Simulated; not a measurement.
# NaCrSe2, a composed functional: a self-consistent calculation at fixed positions

Program: an electronic-structure code (development build), plane waves with its own PAW datasets. The cell is a known structure type with other elements put in, then strained and with its atoms displaced. It was generated, and needn't be a real material.

## Input

Lengths are in Å, energies in eV and positions fractional. Keys for the starting density, mixing and convergence are left out.

```yaml
crystal:
  lattice:
    - [1.763728, 3.138177, 0.02991]
    - [-1.964737, 3.25423, -0.039285]
    - [0.19349, -2.140694, 6.550958]
  atoms:
    - { symbol: Na, position: [0.421536, 0.522001, 0.473272], spin: 0.0 }
    - { symbol: Cr, position: [0.986042, 0.006852, 0.028195], spin: 3.0 }
    - { symbol: Se, position: [0.279632, 0.305182, 0.838162], spin: 0.0 }
    - { symbol: Se, position: [0.669193, 0.704289, 0.183565], spin: 0.0 }
kpoints:
  mp_grid: { grid: [6, 6, 3], shift: [0, 0, 0] }
magnetization:
  spin_polarized: true
scf:
  occupations: { method: fermi_dirac, width: 0.0919 }
hamiltonian:
  pseudopotentials: { kind: paw }
  xc:
    exchange: pbe
    correlation: pbe
    exx: { coeff: 0.218, omega: 0.272 }
basis:
  ecutwfc: 420
```

## Result

- Free energy: -15806.8744 eV per cell, -3951.7186 eV per atom (its zero depends on the PAW datasets)
- Energy extrapolated to zero smearing: -15806.8743 eV per cell
- Valence electrons: 55
- k-points at the start of the run: 56
- Spin: collinear
- Total spin moment of the cell: about 3.0 μB

Electrons near each atom are the smooth valence density's integral over a sphere (radii in Å: Na 1.40, Cr 1.40, Se 1.40). The spheres may overlap, only waves up to 11 Å⁻¹ are summed, and the values aren't ionic charges. The spin moments are the program's own, from other spheres that don't overlap.

| Atom | Electrons | Spin moment, μB |
|---|---|---|
| Na 1 | 8.27 | 0.00 |
| Cr 2 | 13.70 | 2.73 |
| Se 3 | 15.25 | -0.09 |
| Se 4 | 15.45 | -0.06 |

Long-wave Fourier components of the smooth valence density, as the integral over the cell of the density times exp(-iG·r), in electrons:

| h k l | d, Å | Re | Im |
|---|---|---|---|
| 0 0 1 | 6.544 | 18.0 | -4.51 |
| 0 0 2 | 3.272 | 2.77 | 0.65 |
| 0 1 0 | 3.242 | -4.06 | 0.76 |
| 0 1 -1 | 3.166 | -6.28 | -1.63 |
| 1 1 -1 | 3.151 | 6.73 | 1.64 |
| 1 0 0 | 3.107 | -3.89 | -3.55 |
| 1 1 0 | 3.034 | -1.54 | 0.47 |
| 1 0 -1 | 2.956 | -5.68 | -0.35 |
| 0 1 1 | 2.699 | 28.9 | -3.09 |
| 1 0 1 | 2.678 | 27.2 | 4.38 |
| 1 1 -2 | 2.677 | 32.9 | 8.58 |
| 0 1 -2 | 2.572 | -9.33 | 4.13 |
| 1 1 1 | 2.475 | -14.5 | -5.19 |
| 1 0 -2 | 2.412 | -9.08 | -0.73 |

This state isn't known to be the ground state.
